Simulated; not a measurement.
# Fe11, r2SCAN: a self-consistent calculation at fixed positions

Program: an electronic-structure code (development build), plane waves with its own PAW datasets. The system is an isolated atom, molecule or cluster in a periodic box.

## Input

Lengths are in Å, energies in eV and positions fractional. Keys for the starting density, mixing and convergence are left out.

```yaml
crystal:
  lattice:
    - [12.362232, 0.0, 0.0]
    - [0.0, 12.729046, 0.0]
    - [0.0, 0.0, 14.093752]
  atoms:
    - { symbol: Fe, position: [0.503654324, 0.3884765, 0.543631931] }
    - { symbol: Fe, position: [0.497875552, 0.471766226, 0.37956512] }
    - { symbol: Fe, position: [0.493601884, 0.554390743, 0.649666837] }
    - { symbol: Fe, position: [0.413033597, 0.294663711, 0.378484611] }
    - { symbol: Fe, position: [0.695652718, 0.510602772, 0.61491733] }
    - { symbol: Fe, position: [0.696592991, 0.451861377, 0.431818674] }
    - { symbol: Fe, position: [0.394324281, 0.586867313, 0.497919874] }
    - { symbol: Fe, position: [0.407223199, 0.397830909, 0.733868746] }
    - { symbol: Fe, position: [0.581421579, 0.705336289, 0.56431776] }
    - { symbol: Fe, position: [0.598715025, 0.353352819, 0.266131254] }
    - { symbol: Fe, position: [0.303407009, 0.488246859, 0.329857149] }
kpoints:
  mp_grid: { grid: [1, 1, 1], shift: [0.0, 0.0, 0.0] }
magnetization:
  spin_polarized: false
scf:
  occupations: { method: fermi_dirac }
  lower_state_search: "off"
hamiltonian:
  pseudopotentials: { kind: paw }
  xc: r2scan
total_charge: 1
basis:
  ecutwfc: 500
```

## Result

- Free energy: -49286.4931 eV per cell, -4480.5903 eV per atom (its zero depends on the PAW datasets)
- Energy extrapolated to zero smearing: -49285.7402 eV per cell
- Valence electrons: 175
- k-points at the start of the run: 1
- Spin: not polarised

Electrons near each atom are the smooth valence density's integral over a sphere (radii in Å: Fe 1.40). The spheres may overlap, only waves up to 11 Å⁻¹ are summed, and the values aren't ionic charges.

| Atom | Electrons |
|---|---|
| Fe 1 | 15.04 |
| Fe 2 | 15.38 |
| Fe 3 | 15.28 |
| Fe 4 | 14.99 |
| Fe 5 | 14.97 |
| Fe 6 | 14.97 |
| Fe 7 | 15.05 |
| Fe 8 | 14.90 |
| Fe 9 | 14.93 |
| Fe 10 | 14.94 |
| Fe 11 | 14.95 |

Long-wave Fourier components of the smooth valence density, as its integral over the cell times exp(-iG·r), in electrons:

| h k l | d, Å | Re | Im |
|---|---|---|---|
| 0 0 1 | 14.094 | -114 | -8.59 |
| 0 1 0 | 12.729 | -132 | -25.9 |
| 1 0 0 | 12.362 | -127 | 4.64 |
| 0 1 1 | 9.447 | 59.8 | 7.29 |
| 0 1 -1 | 9.447 | 111 | 0.57 |
| 1 0 1 | 9.294 | 75.2 | -7.73 |
| 1 0 -1 | 9.294 | 89.5 | -9.44 |
| 1 1 0 | 8.868 | 86.5 | 16.2 |
| 1 -1 0 | 8.868 | 96.8 | -23.6 |
| 1 1 1 | 7.506 | -28.5 | -2.31 |
| 1 1 -1 | 7.506 | -81.1 | 13.2 |
| 1 -1 1 | 7.506 | -76.2 | 24.0 |
| 1 -1 -1 | 7.506 | -49.0 | -2.57 |
| 0 0 2 | 7.047 | 9.68 | 6.46 |

This state isn't known to be the ground state.
